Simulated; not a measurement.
# Si2ErIr2, PBE: a self-consistent calculation at fixed positions

Program: an electronic-structure code (development build), plane waves with its own PAW datasets. The cell is a known structure type with other elements put in, at an estimated volume. It was generated, and needn't be a real material.

## Input

Lengths are in Å, energies in eV and positions fractional. Keys for the starting density, mixing and convergence are left out.

```yaml
crystal:
  lattice:
    - [0.0, 3.96032652, 0.0]
    - [3.96032652, 0.0, 0.0]
    - [1.98016376, 1.98016376, -4.84980905]
  atoms:
    - { symbol: Si, position: [0.375, 0.375, 0.25] }
    - { symbol: Si, position: [0.625, 0.625, 0.75] }
    - { symbol: Er, position: [0.0, 0.0, 0.0] }
    - { symbol: Ir, position: [0.75, 0.25, 0.5] }
    - { symbol: Ir, position: [0.25, 0.75, 0.5] }
kpoints:
  mp_grid: { grid: [5, 5, 4], shift: [0.5, 0.5, 0.0] }
magnetization:
  spin_polarized: true
scf:
  occupations: { method: fermi_dirac, width: 0.0524 }
hamiltonian:
  pseudopotentials: { kind: paw }
  xc: pbe
basis:
  ecutwfc: 420
```

## Result

- Free energy: -37234.1647 eV per cell, -7446.8329 eV per atom (its zero depends on the PAW datasets)
- Energy extrapolated to zero smearing: -37234.1445 eV per cell
- Valence electrons: 64
- k-points at the start of the run: 51 (the crystal's symmetry wasn't imposed)
- Spin: collinear
- Total spin moment of the cell: about 2.6 μB

Electrons near each atom are the smooth valence density's integral over a sphere (radii in Å: Si 1.40, Er 1.40, Ir 1.40). The spheres may overlap, only waves up to 11 Å⁻¹ are summed, and the values aren't ionic charges. The spin moments are the program's own, from other spheres that don't overlap.

| Atom | Electrons | Spin moment, μB |
|---|---|---|
| Si 1 | 4.43 | 0.00 |
| Si 2 | 4.43 | 0.00 |
| Er 3 | 20.02 | 2.61 |
| Ir 4 | 16.54 | 0.01 |
| Ir 5 | 16.54 | 0.01 |

Long-wave Fourier components of the smooth valence density, as its integral over the cell times exp(-iG·r), in electrons:

| h k l | d, Å | Re | Im |
|---|---|---|---|
| 0 0 1 | 4.850 | -9.14 | 0.00 |
| 0 1 1 | 3.667 | 13.8 | 0.00 |
| 1 0 1 | 3.667 | 13.8 | 0.00 |
| 0 1 0 | 3.667 | 13.8 | 0.00 |
| 1 0 0 | 3.667 | 13.8 | 0.00 |
| 1 -1 0 | 2.800 | -3.03 | 0.00 |
| 1 1 1 | 2.800 | -3.03 | 0.00 |
| 0 1 2 | 2.505 | 13.5 | 0.00 |
| 1 0 2 | 2.505 | 13.5 | 0.00 |
| 0 1 -1 | 2.505 | 13.5 | 0.00 |
| 1 0 -1 | 2.505 | 13.5 | 0.00 |
| 1 1 2 | 2.425 | 27.8 | 0.00 |
| 1 -1 1 | 2.425 | 27.8 | 0.00 |
| 1 -1 -1 | 2.425 | 27.8 | 0.00 |

This state isn't known to be the ground state. An open f shell has many self-consistent states, and a run often ends in a higher one.
